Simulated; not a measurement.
# O4ClBi2Lu, r2SCAN with spin-orbit coupling: a self-consistent calculation at fixed positions

Program: an electronic-structure code (development build), plane waves with its own PAW datasets. The cell is a known structure type with other elements put in, then strained and with its atoms displaced. It was generated, and needn't be a real material.

## Input

Lengths are in Å, energies in eV and positions fractional. Keys for the starting density, mixing and convergence are left out.

```yaml
crystal:
  lattice:
    - [3.759086, -0.14254, -0.096247]
    - [-0.14254, 3.82084, 0.062617]
    - [-0.222007, 0.144434, 8.411956]
  atoms:
    - { symbol: O, position: [0.485477, 0.986183, 0.839032] }
    - { symbol: O, position: [0.99761, 0.507297, 0.836551] }
    - { symbol: O, position: [0.549378, 0.005861, 0.16477] }
    - { symbol: O, position: [0.017463, 0.50761, 0.157352] }
    - { symbol: Cl, position: [0.966312, 0.027549, 0.50126] }
    - { symbol: Bi, position: [0.503661, 0.4875, 0.720324] }
    - { symbol: Bi, position: [0.501795, 0.487071, 0.281593] }
    - { symbol: Lu, position: [0.002857, 0.036489, 0.989773] }
kpoints:
  mp_grid: { grid: [5, 5, 2], shift: [0.0, 0.0, 0.5] }
magnetization:
  noncollinear: true
  spin_orbit: true
scf:
  occupations: { method: fermi_dirac, width: 0.121 }
hamiltonian:
  pseudopotentials: { kind: paw_fr }
  xc: r2scan
basis:
  ecutwfc: 500
```

## Result

- Free energy: -42836.1925 eV per cell, -5354.5241 eV per atom (its zero depends on the PAW datasets)
- Energy extrapolated to zero smearing: -42836.1923 eV per cell
- Valence electrons: 86
- k-points at the start of the run: 25
- Spin: spinor wavefunctions, with every site's spin moment under 0.01 μB

Electrons near each atom are the smooth valence density's integral over a sphere (radii in Å: O 0.95, Cl 1.28, Bi 1.40, Lu 1.40). The spheres may overlap, only waves up to 11 Å⁻¹ are summed, and the values aren't ionic charges.

| Atom | Electrons |
|---|---|
| O 1 | 5.82 |
| O 2 | 5.85 |
| O 3 | 5.78 |
| O 4 | 5.80 |
| Cl 5 | 6.26 |
| Bi 6 | 12.97 |
| Bi 7 | 12.95 |
| Lu 8 | 23.02 |

Long-wave Fourier components of the smooth valence density, as its integral over the cell times exp(-iG·r), in electrons:

| h k l | d, Å | Re | Im |
|---|---|---|---|
| 0 0 1 | 8.400 | 24.0 | 1.59 |
| 0 0 2 | 4.200 | -3.55 | 2.62 |
| 0 1 0 | 3.811 | 4.20 | -5.99 |
| 1 0 0 | 3.748 | 4.87 | 1.55 |
| 0 1 1 | 3.511 | 17.2 | -1.82 |
| 1 0 -1 | 3.488 | 17.2 | -2.25 |
| 0 1 -1 | 3.431 | 17.5 | -3.80 |
| 1 0 1 | 3.360 | 19.1 | 0.21 |
| 1 0 -2 | 2.869 | 32.8 | -1.69 |
| 0 1 2 | 2.867 | 33.1 | -1.42 |
| 0 0 3 | 2.800 | 3.87 | 2.91 |
| 0 1 -2 | 2.780 | 32.0 | -5.50 |
| 1 -1 0 | 2.777 | 16.2 | 4.42 |
| 1 0 2 | 2.729 | 33.3 | 1.32 |

This state isn't known to be the ground state.
